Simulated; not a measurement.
# F6CrHg, r2SCAN: a self-consistent calculation at fixed positions

Program: an electronic-structure code (development build), plane waves with its own PAW datasets. The cell matches entry 1525284 of the Crystallography Open Database, at 0.988 times its volume per atom.

## Input

Lengths are in Å, energies in eV and positions fractional. Keys for the starting density, mixing and convergence are left out.

```yaml
crystal:
  lattice:
    - [2.55339104, 1.4742049, 4.73532543]
    - [-2.55339104, 1.4742049, 4.73532543]
    - [0.0, -2.94839984, 4.73532543]
  atoms:
    - { symbol: F, position: [0.2385, 0.6185, 0.9285] }
    - { symbol: F, position: [0.9285, 0.2385, 0.6185] }
    - { symbol: F, position: [0.6185, 0.9285, 0.2385] }
    - { symbol: F, position: [0.7615, 0.3815, 0.0715] }
    - { symbol: F, position: [0.0715, 0.7615, 0.3815] }
    - { symbol: F, position: [0.3815, 0.0715, 0.7615] }
    - { symbol: Cr, position: [0.0, 0.0, 0.0] }
    - { symbol: Hg, position: [0.5, 0.5, 0.5] }
kpoints:
  mp_grid: { grid: [4, 4, 4], shift: [0.5, 0.5, 0.5] }
magnetization:
  spin_polarized: true
scf:
  occupations: { method: gaussian, width: 0.0251 }
hamiltonian:
  pseudopotentials: { kind: paw }
  xc: r2scan
basis:
  ecutwfc: 500
```

## Result

- Free energy: -22069.7791 eV per cell, -2758.7224 eV per atom (its zero depends on the PAW datasets)
- Energy extrapolated to zero smearing: -22069.7791 eV per cell
- Valence electrons: 76
- k-points at the start of the run: 32 (the crystal's symmetry wasn't imposed)
- Spin: collinear
- Total spin moment of the cell: about 2.0 μB

Electrons near each atom are the smooth valence density's integral over a sphere (radii in Å: F 0.96, Cr 1.40, Hg 1.40). The spheres may overlap, only waves up to 11 Å⁻¹ are summed, and the values aren't ionic charges. The spin moments are the program's own, from other spheres that don't overlap.

| Atom | Electrons | Spin moment, μB |
|---|---|---|
| F 1 | 6.72 | 0.00 |
| F 2 | 6.72 | 0.00 |
| F 3 | 6.72 | -0.01 |
| F 4 | 6.72 | 0.00 |
| F 5 | 6.72 | 0.00 |
| F 6 | 6.72 | -0.01 |
| Cr 7 | 14.42 | 1.72 |
| Hg 8 | 18.41 | -0.02 |

Long-wave Fourier components of the smooth valence density, as its integral over the cell times exp(-iG·r), in electrons:

| h k l | d, Å | Re | Im |
|---|---|---|---|
| 1 1 1 | 4.735 | 3.69 | 0.00 |
| 0 1 0 | 4.223 | -1.60 | 0.00 |
| 1 0 0 | 4.223 | -1.58 | 0.00 |
| 0 0 1 | 4.223 | -1.61 | 0.00 |
| 1 1 0 | 3.754 | 26.6 | 0.00 |
| 0 1 1 | 3.754 | 26.6 | 0.00 |
| 1 0 1 | 3.754 | 26.6 | 0.00 |
| 1 2 1 | 2.769 | 19.6 | 0.00 |
| 2 1 1 | 2.769 | 19.7 | 0.00 |
| 1 1 2 | 2.769 | 19.6 | 0.00 |
| 0 1 -1 | 2.553 | 4.46 | 0.00 |
| 1 0 -1 | 2.553 | 4.46 | 0.00 |
| 1 -1 0 | 2.553 | 4.49 | 0.00 |
| 2 2 1 | 2.390 | -3.99 | 0.00 |

This state isn't known to be the ground state.
